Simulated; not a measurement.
# Hg2, r2SCAN: a self-consistent calculation at fixed positions

Program: an electronic-structure code (development build), plane waves with its own PAW datasets. The system is an isolated atom, molecule or cluster in a periodic box.

## Input

Lengths are in Å, energies in eV and positions fractional. Keys for the starting density, mixing and convergence are left out.

```yaml
crystal:
  lattice:
    - [10.567345, 0.0, 0.0]
    - [0.0, 10.567345, 0.0]
    - [0.0, 0.0, 10.567345]
  atoms:
    - { symbol: Hg, position: [0.5, 0.5, 0.397054607], spin: 1.0 }
    - { symbol: Hg, position: [0.5, 0.5, 0.602945393], spin: 1.0 }
kpoints:
  mp_grid: { grid: [1, 1, 1], shift: [0.0, 0.0, 0.0] }
magnetization:
  spin_polarized: true
scf:
  occupations: { method: gaussian, width: 0.0354 }
hamiltonian:
  pseudopotentials: { kind: paw }
  xc: r2scan
basis:
  ecutwfc: 500
```

## Result

- Free energy: -27651.8657 eV per cell, -13825.9329 eV per atom (its zero depends on the PAW datasets)
- Energy extrapolated to zero smearing: -27651.8657 eV per cell
- Valence electrons: 40
- k-points at the start of the run: 1
- Spin: collinear, with every site's spin moment under 0.01 μB

Electrons near each atom are the smooth valence density's integral over a sphere (radii in Å: Hg 1.40). The spheres may overlap, only waves up to 11 Å⁻¹ are summed, and the values aren't ionic charges.

| Atom | Electrons |
|---|---|
| Hg 1 | 18.95 |
| Hg 2 | 18.95 |

Long-wave Fourier components of the smooth valence density, as its integral over the cell times exp(-iG·r), in electrons:

| h k l | d, Å | Re | Im |
|---|---|---|---|
| 0 0 1 | 10.567 | -30.4 | 0.00 |
| 0 1 0 | 10.567 | -38.4 | 0.00 |
| 1 0 0 | 10.567 | -38.4 | 0.00 |
| 0 1 1 | 7.472 | 29.2 | 0.00 |
| 0 1 -1 | 7.472 | 29.2 | 0.00 |
| 1 0 1 | 7.472 | 29.2 | 0.00 |
| 1 0 -1 | 7.472 | 29.2 | 0.00 |
| 1 1 0 | 7.472 | 36.8 | 0.00 |
| 1 -1 0 | 7.472 | 36.8 | 0.00 |
| 1 1 1 | 6.101 | -28.1 | 0.00 |
| 1 1 -1 | 6.101 | -28.1 | 0.00 |
| 1 -1 1 | 6.101 | -28.1 | 0.00 |
| 1 -1 -1 | 6.101 | -28.1 | 0.00 |
| 0 0 2 | 5.284 | 9.04 | 0.00 |

This state isn't known to be the ground state.
